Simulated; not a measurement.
# P2I4, PBE: a self-consistent calculation at fixed positions

Program: an electronic-structure code (development build), plane waves with its own PAW datasets. The cell matches entry 2004493 of the Crystallography Open Database, at 0.984 times its volume per atom.

## Input

Lengths are in Å, energies in eV and positions fractional. Keys for the starting density, mixing and convergence are left out.

```yaml
crystal:
  lattice:
    - [4.437103, 0.0, 0.0]
    - [1.001715, 6.934284, 0.0]
    - [2.032364, 0.89309, 6.961249]
  atoms:
    - { symbol: P, position: [0.607, 0.1395, 0.9628] }
    - { symbol: P, position: [0.393, 0.8605, 0.0372] }
    - { symbol: I, position: [0.44239, 0.22834, 0.66245] }
    - { symbol: I, position: [0.55761, 0.77166, 0.33755] }
    - { symbol: I, position: [0.18239, 0.3085, 0.19424] }
    - { symbol: I, position: [0.81761, 0.6915, 0.80576] }
kpoints:
  mp_grid: { grid: [4, 3, 3], shift: [0.0, 0.5, 0.0] }
magnetization:
  spin_polarized: false
scf:
  occupations: { method: fermi_dirac }
  lower_state_search: "off"
hamiltonian:
  pseudopotentials: { kind: paw }
  xc: pbe
basis:
  ecutwfc: 420
```

## Result

- Free energy: -31563.2031 eV per cell, -5260.5339 eV per atom (its zero depends on the PAW datasets)
- Energy extrapolated to zero smearing: -31563.2031 eV per cell
- Valence electrons: 78
- k-points at the start of the run: 19
- Spin: not polarised

Electrons near each atom are the smooth valence density's integral over a sphere (radii in Å: P 1.39, I 1.40). The spheres may overlap, only waves up to 11 Å⁻¹ are summed, and the values aren't ionic charges.

| Atom | Electrons |
|---|---|
| P 1 | 4.53 |
| P 2 | 4.53 |
| I 3 | 15.08 |
| I 4 | 15.08 |
| I 5 | 15.09 |
| I 6 | 15.09 |

Long-wave Fourier components of the smooth valence density, as its integral over the cell times exp(-iG·r), in electrons:

| h k l | d, Å | Re | Im |
|---|---|---|---|
| 0 0 1 | 6.961 | 2.45 | 0.00 |
| 0 1 0 | 6.878 | -1.58 | 0.00 |
| 0 1 1 | 5.237 | -0.85 | 0.00 |
| 0 1 -1 | 4.608 | -1.66 | 0.00 |
| 1 0 0 | 4.239 | -17.8 | 0.00 |
| 1 0 1 | 4.132 | -3.02 | 0.00 |
| 1 1 1 | 3.855 | -22.9 | 0.00 |
| 1 1 0 | 3.788 | -35.3 | 0.00 |
| 0 0 2 | 3.481 | -23.6 | 0.00 |
| 1 -1 0 | 3.452 | 16.6 | 0.00 |
| 0 2 0 | 3.439 | -39.0 | 0.00 |
| 1 -1 1 | 3.294 | 31.6 | 0.00 |
| 0 1 2 | 3.278 | -23.9 | 0.00 |
| 1 0 -1 | 3.262 | 23.3 | 0.00 |

This state isn't known to be the ground state.
